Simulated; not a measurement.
# Pt8Ho4, r2SCAN: a self-consistent calculation at fixed positions

Program: an electronic-structure code (development build), plane waves with its own PAW datasets. The cell matches entry 1523545 of the Crystallography Open Database, at 0.978 times its volume per atom.

## Input

Lengths are in Å, energies in eV and positions fractional. Keys for the starting density, mixing and convergence are left out.

```yaml
crystal:
  lattice:
    - [3.76714104, 7.53428209, 3.76714104]
    - [3.76714104, 0.0, 3.76714104]
    - [-3.76714104, 0.0, 3.76714104]
  atoms:
    - { symbol: Pt, position: [0.125, 0.625, 0.5] }
    - { symbol: Pt, position: [0.625, 0.625, 0.0] }
    - { symbol: Pt, position: [0.375, 0.625, 0.75] }
    - { symbol: Pt, position: [0.875, 0.625, 0.25] }
    - { symbol: Pt, position: [0.375, 0.625, 0.25] }
    - { symbol: Pt, position: [0.875, 0.625, 0.75] }
    - { symbol: Pt, position: [0.125, 0.125, 0.5] }
    - { symbol: Pt, position: [0.625, 0.125, 0.0] }
    - { symbol: Ho, position: [0.0, 0.0, 0.0], spin: 4.0 }
    - { symbol: Ho, position: [0.5, 0.0, 0.5], spin: -4.0 }
    - { symbol: Ho, position: [0.25, 0.25, 0.0], spin: 4.0 }
    - { symbol: Ho, position: [0.75, 0.25, 0.5], spin: -4.0 }
kpoints:
  mp_grid: { grid: [3, 4, 4], shift: [0.0, 0.0, 0.5] }
magnetization:
  spin_polarized: true
scf:
  occupations: { method: fermi_dirac }
hamiltonian:
  pseudopotentials: { kind: paw }
  xc: r2scan
basis:
  ecutwfc: 500
```

## Result

- Free energy: -145636.4254 eV per cell, -12136.3688 eV per atom (its zero depends on the PAW datasets)
- Energy extrapolated to zero smearing: -145636.2437 eV per cell
- Valence electrons: 228
- k-points at the start of the run: 24 (the crystal's symmetry wasn't imposed)
- Spin: collinear

Electrons near each atom are the smooth valence density's integral over a sphere (radii in Å: Pt 1.40, Ho 1.40). The spheres may overlap, only waves up to 11 Å⁻¹ are summed, and the values aren't ionic charges. The spin moments are the program's own, from other spheres that don't overlap.

| Atom | Electrons | Spin moment, μB |
|---|---|---|
| Pt 1 | 17.29 | 0.00 |
| Pt 2 | 17.29 | 0.00 |
| Pt 3 | 17.28 | 0.00 |
| Pt 4 | 17.28 | 0.00 |
| Pt 5 | 17.28 | 0.00 |
| Pt 6 | 17.28 | 0.00 |
| Pt 7 | 17.29 | 0.00 |
| Pt 8 | 17.29 | 0.00 |
| Ho 9 | 18.89 | 3.80 |
| Ho 10 | 18.89 | -3.80 |
| Ho 11 | 18.89 | 3.80 |
| Ho 12 | 18.89 | -3.80 |

Long-wave Fourier components of the smooth valence density, as its integral over the cell times exp(-iG·r), in electrons:

| h k l | d, Å | Re | Im |
|---|---|---|---|
| 1 0 1 | 4.350 | -6.79 | 6.79 |
| 0 1 0 | 4.350 | -6.79 | 6.79 |
| 1 0 -1 | 4.350 | -6.79 | 6.79 |
| 2 1 0 | 4.350 | -6.79 | -6.79 |
| 1 -1 1 | 2.664 | 49.0 | 0.00 |
| 1 -1 -1 | 2.664 | 49.0 | 0.00 |
| 3 1 1 | 2.664 | 49.0 | 0.00 |
| 3 1 -1 | 2.664 | 49.0 | 0.00 |
| 0 0 2 | 2.664 | 49.0 | 0.00 |
| 2 2 0 | 2.664 | 49.0 | 0.00 |
| 2 -1 0 | 2.272 | 43.6 | -43.6 |
| 3 0 1 | 2.272 | 43.6 | 43.6 |
| 3 0 -1 | 2.272 | 43.6 | 43.6 |
| 4 1 0 | 2.272 | 43.6 | -43.6 |

This state isn't known to be the ground state. An open f shell has many self-consistent states, and a run often ends in a higher one.
